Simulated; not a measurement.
# Sr2V2P2F2, PBE +U with spin-orbit coupling: a self-consistent calculation at fixed positions

Program: an electronic-structure code (development build), plane waves with its own PAW datasets. The cell is a known structure type with other elements put in, at an estimated volume. It was generated, and needn't be a real material.

## Input

Lengths are in Å, energies in eV and positions fractional. Keys for the starting density, mixing and convergence are left out.

```yaml
crystal:
  lattice:
    - [3.988849, 0.0, 0.0]
    - [0.0, 3.988849, 0.0]
    - [0.0, 0.0, 9.070967]
  atoms:
    - { symbol: Sr, position: [0.25, 0.25, 0.33343] }
    - { symbol: Sr, position: [0.75, 0.75, 0.66657] }
    - { symbol: V, position: [0.25, 0.75, 0.0], spin: 2, spin_axis: [1.0, 0.0, 0.0] }
    - { symbol: V, position: [0.75, 0.25, 0.0], spin: 2, spin_axis: [1.0, 0.0, 0.0] }
    - { symbol: P, position: [0.75, 0.75, 0.1444] }
    - { symbol: P, position: [0.25, 0.25, 0.8556] }
    - { symbol: F, position: [0.25, 0.75, 0.5] }
    - { symbol: F, position: [0.75, 0.25, 0.5] }
kpoints:
  mp_grid: { grid: [5, 5, 2], shift: [0.5, 0.5, 0.5] }
magnetization:
  noncollinear: true
  spin_orbit: true
scf:
  occupations: { method: fermi_dirac, width: 0.0189 }
hamiltonian:
  pseudopotentials: { kind: paw_fr }
  xc: pbe
  hubbard:
    projectors: all-electron-ortho-atomic
    sites: [{ species: V, l: d, u: 4.37, j: 1.0 }]
basis:
  ecutwfc: 420
```

## Result

- Free energy: -16047.3373 eV per cell, -2005.9172 eV per atom (its zero depends on the PAW datasets)
- Energy extrapolated to zero smearing: -16047.3372 eV per cell
- Valence electrons: 70
- k-points at the start of the run: 50 (the crystal's symmetry wasn't imposed)
- Spin: spinor wavefunctions
- Total spin moment of the cell: about (-0.1, 0.0, 0.0) μB

Electrons near each atom are the smooth valence density's integral over a sphere (radii in Å: Sr 1.40, V 1.40, P 1.39, F 0.96). The spheres may overlap, only waves up to 11 Å⁻¹ are summed, and the values aren't ionic charges. The spin moments are the program's own, under a smooth weight round each atom that overlaps its neighbours', so an atom can show some of a neighbour's spin and they needn't add up to the total.

| Atom | Electrons | Spin moment (x, y, z), μB |
|---|---|---|
| Sr 1 | 8.04 | 0.00, 0.00, 0.00 |
| Sr 2 | 8.04 | 0.00, 0.00, 0.00 |
| V 3 | 12.44 | -0.05, 0.72, 0.01 |
| V 4 | 12.44 | -0.05, -0.72, -0.01 |
| P 5 | 4.91 | 0.00, 0.00, 0.00 |
| P 6 | 4.91 | 0.00, 0.00, 0.00 |
| F 7 | 6.72 | 0.00, 0.00, 0.00 |
| F 8 | 6.72 | 0.00, 0.00, 0.00 |

Eigenvalues of the Hubbard occupation matrices (spin and orbital together):

- V 3 3d: 0.07 0.14 0.14 0.16 0.16 0.33 0.57 0.59 0.86 0.94
- V 4 3d: 0.07 0.14 0.14 0.16 0.16 0.33 0.57 0.59 0.86 0.94

Long-wave Fourier components of the smooth valence density, as its integral over the cell times exp(-iG·r), in electrons:

| h k l | d, Å | Re | Im |
|---|---|---|---|
| 0 0 1 | 9.071 | 7.47 | 0.00 |
| 0 0 2 | 4.535 | 25.3 | 0.00 |
| 0 1 1 | 3.651 | -5.70 | 0.00 |
| 0 1 -1 | 3.651 | 5.70 | 0.00 |
| 1 0 1 | 3.651 | -5.70 | 0.00 |
| 1 0 -1 | 3.651 | 5.70 | 0.00 |
| 0 0 3 | 3.024 | 11.6 | 0.00 |
| 0 1 2 | 2.995 | 11.6 | 0.00 |
| 0 1 -2 | 2.995 | -11.6 | 0.00 |
| 1 0 2 | 2.995 | 11.6 | 0.00 |
| 1 0 -2 | 2.995 | -11.6 | 0.00 |
| 1 1 0 | 2.821 | 14.8 | 0.00 |
| 1 -1 0 | 2.821 | -14.8 | 0.00 |
| 1 1 1 | 2.693 | 7.34 | 0.00 |

This state isn't known to be the ground state.
